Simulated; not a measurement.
# Si2BaSrF3K, a composed functional: a self-consistent calculation at fixed positions

Program: an electronic-structure code (development build), plane waves with its own PAW datasets. The cell is a stack of two films. It was generated, and needn't be a real material.

## Input

Lengths are in Å, energies in eV and positions fractional. Keys for the starting density, mixing and convergence are left out.

```yaml
crystal:
  lattice:
    - [5.72463, -0.078533, 0.000833]
    - [0.057417, -4.209624, 0.03394]
    - [0.00109, -0.060729, 7.441377]
  atoms:
    - { symbol: Si, position: [0.99805, 0.414082, 0.32592] }
    - { symbol: Si, position: [0.15899, 0.416365, 0.067021] }
    - { symbol: Ba, position: [0.564893, 0.941764, 0.208859] }
    - { symbol: Sr, position: [0.681966, 0.395114, 0.587652] }
    - { symbol: F, position: [0.435413, 0.394645, 0.819972] }
    - { symbol: F, position: [0.667258, 0.870973, 0.59192] }
    - { symbol: F, position: [0.930242, 0.395119, 0.814629] }
    - { symbol: K, position: [0.178771, 0.909626, 0.595945] }
kpoints:
  mp_grid: { grid: [3, 4, 3], shift: [0.0, 0.5, 0.0] }
magnetization:
  spin_polarized: false
scf:
  occupations: { method: fermi_dirac, width: 0.0239 }
  lower_state_search: "off"
hamiltonian:
  pseudopotentials: { kind: paw }
  xc: { exchange: r2scan, correlation: pbe }
basis:
  ecutwfc: 500
```

## Result

- Free energy: -14771.8134 eV per cell, -1846.4767 eV per atom (its zero depends on the PAW datasets)
- Energy extrapolated to zero smearing: -14771.8131 eV per cell
- Valence electrons: 58
- k-points at the start of the run: 18
- Spin: not polarised

Electrons near each atom are the smooth valence density's integral over a sphere (radii in Å: Si 1.40, Ba 1.40, Sr 1.40, F 0.96, K 1.40). The spheres may overlap, only waves up to 11 Å⁻¹ are summed, and the values aren't ionic charges.

| Atom | Electrons |
|---|---|
| Si 1 | 3.54 |
| Si 2 | 3.13 |
| Ba 3 | 7.36 |
| Sr 4 | 8.57 |
| F 5 | 6.74 |
| F 6 | 6.85 |
| F 7 | 6.73 |
| K 8 | 7.87 |

Long-wave Fourier components of the smooth valence density, as its integral over the cell times exp(-iG·r), in electrons:

| h k l | d, Å | Re | Im |
|---|---|---|---|
| 0 0 1 | 7.441 | -10.3 | 12.9 |
| 1 0 0 | 5.723 | -5.31 | 6.74 |
| 1 0 -1 | 4.537 | 2.59 | -7.00 |
| 1 0 1 | 4.536 | -0.70 | -5.51 |
| 0 1 0 | 4.208 | -4.10 | -4.03 |
| 0 0 2 | 3.720 | -5.26 | -9.38 |
| 0 1 1 | 3.689 | -2.19 | -14.4 |
| 0 1 -1 | 3.638 | -11.9 | 2.02 |
| 1 1 0 | 3.435 | -2.70 | -4.16 |
| 1 -1 0 | 3.347 | -4.44 | -0.39 |
| 1 1 1 | 3.135 | -1.95 | 11.0 |
| 1 0 -2 | 3.119 | -2.86 | -3.86 |
| 1 0 2 | 3.119 | 4.93 | 4.42 |
| 1 1 -1 | 3.103 | -5.69 | -2.72 |

This state isn't known to be the ground state.
